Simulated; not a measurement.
# LiOsF6, r2SCAN: a self-consistent calculation at fixed positions

Program: an electronic-structure code (development build), plane waves with its own PAW datasets. The cell is a known structure type with other elements put in, then strained and with its atoms displaced. It was generated, and needn't be a real material.

## Input

Lengths are in Å, energies in eV and positions fractional. Keys for the starting density, mixing and convergence are left out.

```yaml
crystal:
  lattice:
    - [2.537108, 4.352631, -0.048781]
    - [-2.521199, 4.343445, -0.066047]
    - [0.010241, -2.958378, 4.450128]
  atoms:
    - { symbol: Li, position: [0.512575, 0.533919, 0.508608] }
    - { symbol: Os, position: [0.96574, 0.996493, 0.97123] }
    - { symbol: F, position: [0.24625, 0.851842, 0.749016] }
    - { symbol: F, position: [0.648795, 0.239421, 0.764213] }
    - { symbol: F, position: [0.889808, 0.658563, 0.793262] }
    - { symbol: F, position: [0.778129, 0.108721, 0.237613] }
    - { symbol: F, position: [0.391725, 0.744855, 0.231211] }
    - { symbol: F, position: [0.12719, 0.370433, 0.25772] }
kpoints:
  mp_grid: { grid: [4, 5, 4], shift: [0.5, 0.5, 0.5] }
magnetization:
  spin_polarized: false
scf:
  occupations: { method: fermi_dirac }
  lower_state_search: "off"
hamiltonian:
  pseudopotentials: { kind: paw }
  xc: r2scan
basis:
  ecutwfc: 500
```

## Result

- Free energy: -16458.9074 eV per cell, -2057.3634 eV per atom (its zero depends on the PAW datasets)
- Energy extrapolated to zero smearing: -16458.7300 eV per cell
- Valence electrons: 61
- k-points at the start of the run: 40
- Spin: not polarised

Electrons near each atom are the smooth valence density's integral over a sphere (radii in Å: Li 1.40, Os 1.40, F 0.96). The spheres may overlap, only waves up to 11 Å⁻¹ are summed, and the values aren't ionic charges.

| Atom | Electrons |
|---|---|
| Li 1 | 3.57 |
| Os 2 | 16.85 |
| F 3 | 6.77 |
| F 4 | 6.87 |
| F 5 | 7.01 |
| F 6 | 6.82 |
| F 7 | 6.72 |
| F 8 | 6.72 |

Long-wave Fourier components of the smooth valence density, as the integral over the cell of the density times exp(-iG·r), in electrons:

| h k l | d, Å | Re | Im |
|---|---|---|---|
| 0 0 1 | 4.411 | 12.3 | 1.75 |
| 1 1 -1 | 4.163 | 12.0 | 0.12 |
| 1 0 0 | 4.148 | 10.6 | 2.83 |
| 0 1 0 | 4.121 | 10.2 | 2.51 |
| 0 1 -1 | 3.676 | 17.7 | -1.17 |
| 1 0 -1 | 3.664 | 17.1 | 1.58 |
| 1 1 0 | 3.589 | 18.0 | 3.19 |
| 1 1 -2 | 2.667 | 5.36 | 1.43 |
| 1 0 1 | 2.630 | 5.04 | 4.63 |
| 0 1 1 | 2.612 | 3.91 | 2.74 |
| 1 -1 0 | 2.529 | -3.67 | 4.31 |
| 2 1 -1 | 2.519 | -6.85 | 2.42 |
| 1 2 -1 | 2.510 | -3.42 | 0.94 |
| 0 1 -2 | 2.283 | 3.52 | -0.71 |

This state isn't known to be the ground state.
